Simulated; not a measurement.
# LaSb, r2SCAN: a self-consistent calculation at fixed positions

Program: an electronic-structure code (development build), plane waves with its own PAW datasets. The cell matches entry 1537613 of the Crystallography Open Database, at 0.998 times its volume per atom.

## Input

Lengths are in Å, energies in eV and positions fractional. Keys for the starting density, mixing and convergence are left out.

```yaml
crystal:
  lattice:
    - [0.0, 3.24303192, 3.24303192]
    - [3.24303192, 0.0, 3.24303192]
    - [3.24303192, 3.24303192, 0.0]
  atoms:
    - { symbol: La, position: [0.0, 0.0, 0.0] }
    - { symbol: Sb, position: [0.5, 0.5, 0.5] }
kpoints:
  mp_grid: { grid: [5, 5, 5], shift: [0.0, 0.0, 0.0] }
magnetization:
  spin_polarized: false
scf:
  occupations: { method: fermi_dirac }
  lower_state_search: "off"
hamiltonian:
  pseudopotentials: { kind: paw }
  xc: r2scan
basis:
  ecutwfc: 500
```

## Result

- Free energy: -12766.8434 eV per cell, -6383.4217 eV per atom (its zero depends on the PAW datasets)
- Energy extrapolated to zero smearing: -12766.8367 eV per cell
- Valence electrons: 26
- k-points at the start of the run: 10
- Spin: not polarised

Electrons near each atom are the smooth valence density's integral over a sphere (radii in Å: La 1.40, Sb 1.40). The spheres may overlap, only waves up to 11 Å⁻¹ are summed, and the values aren't ionic charges.

| Atom | Electrons |
|---|---|
| La 1 | 8.15 |
| Sb 2 | 13.30 |

Long-wave Fourier components of the smooth valence density, as its integral over the cell times exp(-iG·r), in electrons:

| h k l | d, Å | Re | Im |
|---|---|---|---|
| 0 0 1 | 3.745 | -5.12 | 0.00 |
| 0 1 0 | 3.745 | -5.12 | 0.00 |
| 1 0 0 | 3.745 | -5.12 | 0.00 |
| 1 1 1 | 3.745 | -5.12 | 0.00 |
| 0 1 1 | 3.243 | 14.0 | 0.00 |
| 1 0 1 | 3.243 | 14.0 | 0.00 |
| 1 1 0 | 3.243 | 14.0 | 0.00 |
| 0 1 -1 | 2.293 | 9.02 | 0.00 |
| 1 0 -1 | 2.293 | 9.02 | 0.00 |
| 1 1 2 | 2.293 | 9.02 | 0.00 |
| 1 2 1 | 2.293 | 9.02 | 0.00 |
| 1 -1 0 | 2.293 | 9.02 | 0.00 |
| 2 1 1 | 2.293 | 9.02 | 0.00 |
| 1 1 -1 | 1.956 | -4.27 | 0.00 |

This state isn't known to be the ground state.
